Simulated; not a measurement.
# Sn2Tl4Cl12, PBE: a self-consistent calculation at fixed positions

Program: an electronic-structure code (development build), plane waves with its own PAW datasets. The cell is strained, with displaced atoms. It was generated, and needn't be a real material.

## Input

Lengths are in Å, energies in eV and positions fractional. Keys for the starting density, mixing and convergence are left out.

```yaml
crystal:
  lattice:
    - [-5.144321, -0.020449, 5.039062]
    - [5.044492, 0.177071, 4.939233]
    - [0.19752, 10.441301, 0.156622]
  atoms:
    - { symbol: Sn, position: [0.988557, 0.980186, 0.019026] }
    - { symbol: Sn, position: [0.50463, 0.522637, 0.501726] }
    - { symbol: Tl, position: [0.00772, 0.504643, 0.253275] }
    - { symbol: Tl, position: [0.496912, 0.027869, 0.759915] }
    - { symbol: Tl, position: [0.001094, 0.543897, 0.741086] }
    - { symbol: Tl, position: [0.536875, 0.02938, 0.244133] }
    - { symbol: Cl, position: [0.231639, 0.709257, 0.494218] }
    - { symbol: Cl, position: [0.774114, 0.233097, 9.0e-06] }
    - { symbol: Cl, position: [0.993449, 0.019052, 0.278404] }
    - { symbol: Cl, position: [0.503017, 0.513134, 0.749908] }
    - { symbol: Cl, position: [0.211065, 0.779337, 0.00117] }
    - { symbol: Cl, position: [0.714204, 0.28177, 0.484284] }
    - { symbol: Cl, position: [0.028224, 0.032366, 0.773636] }
    - { symbol: Cl, position: [0.512488, 0.468027, 0.272845] }
    - { symbol: Cl, position: [0.217753, 0.229045, 0.992176] }
    - { symbol: Cl, position: [0.699856, 0.756602, 0.507758] }
    - { symbol: Cl, position: [0.231729, 0.285975, 0.525234] }
    - { symbol: Cl, position: [0.768121, 0.771047, 0.011278] }
kpoints:
  mp_grid: { grid: [3, 3, 2], shift: [0.5, 0.5, 0.5] }
magnetization:
  spin_polarized: false
scf:
  occupations: { method: cold, width: 0.0155 }
  lower_state_search: "off"
hamiltonian:
  pseudopotentials: { kind: paw }
  xc: pbe
basis:
  ecutwfc: 420
```

## Result

- Free energy: -70794.4134 eV per cell, -3933.0230 eV per atom (its zero depends on the PAW datasets)
- Energy extrapolated to zero smearing: -70794.4134 eV per cell
- Valence electrons: 164
- k-points at the start of the run: 9
- Spin: not polarised

Electrons near each atom are the smooth valence density's integral over a sphere (radii in Å: Sn 1.40, Tl 1.40, Cl 1.28). The spheres may overlap, only waves up to 11 Å⁻¹ are summed, and the values aren't ionic charges.

| Atom | Electrons |
|---|---|
| Sn 1 | 12.66 |
| Sn 2 | 12.54 |
| Tl 3 | 11.07 |
| Tl 4 | 11.07 |
| Tl 5 | 11.07 |
| Tl 6 | 11.08 |
| Cl 7 | 6.24 |
| Cl 8 | 6.24 |
| Cl 9 | 6.14 |
| Cl 10 | 6.18 |
| Cl 11 | 6.35 |
| Cl 12 | 6.28 |
| Cl 13 | 6.21 |
| Cl 14 | 6.24 |
| Cl 15 | 6.24 |
| Cl 16 | 6.36 |
| Cl 17 | 6.19 |
| Cl 18 | 6.36 |

Long-wave Fourier components of the smooth valence density, as its integral over the cell times exp(-iG·r), in electrons:

| h k l | d, Å | Re | Im |
|---|---|---|---|
| 0 0 1 | 10.432 | -0.91 | -1.02 |
| 1 0 0 | 7.199 | 2.79 | 2.39 |
| 0 1 0 | 7.052 | -0.39 | -0.33 |
| 0 1 1 | 5.980 | 29.9 | -2.07 |
| 1 0 -1 | 5.939 | 22.4 | 2.67 |
| 1 0 1 | 5.912 | 33.5 | -0.84 |
| 0 1 -1 | 5.714 | 34.7 | 0.61 |
| 0 0 2 | 5.216 | 4.17 | 1.00 |
| 1 -1 0 | 5.091 | 5.04 | -1.52 |
| 1 1 0 | 4.987 | 5.08 | 7.83 |
| 1 -1 -1 | 4.647 | -3.63 | -5.54 |
| 1 1 1 | 4.555 | 2.90 | -1.28 |
| 1 -1 1 | 4.507 | 2.88 | -2.70 |
| 1 1 -1 | 4.445 | -4.34 | 5.32 |

This state isn't known to be the ground state.
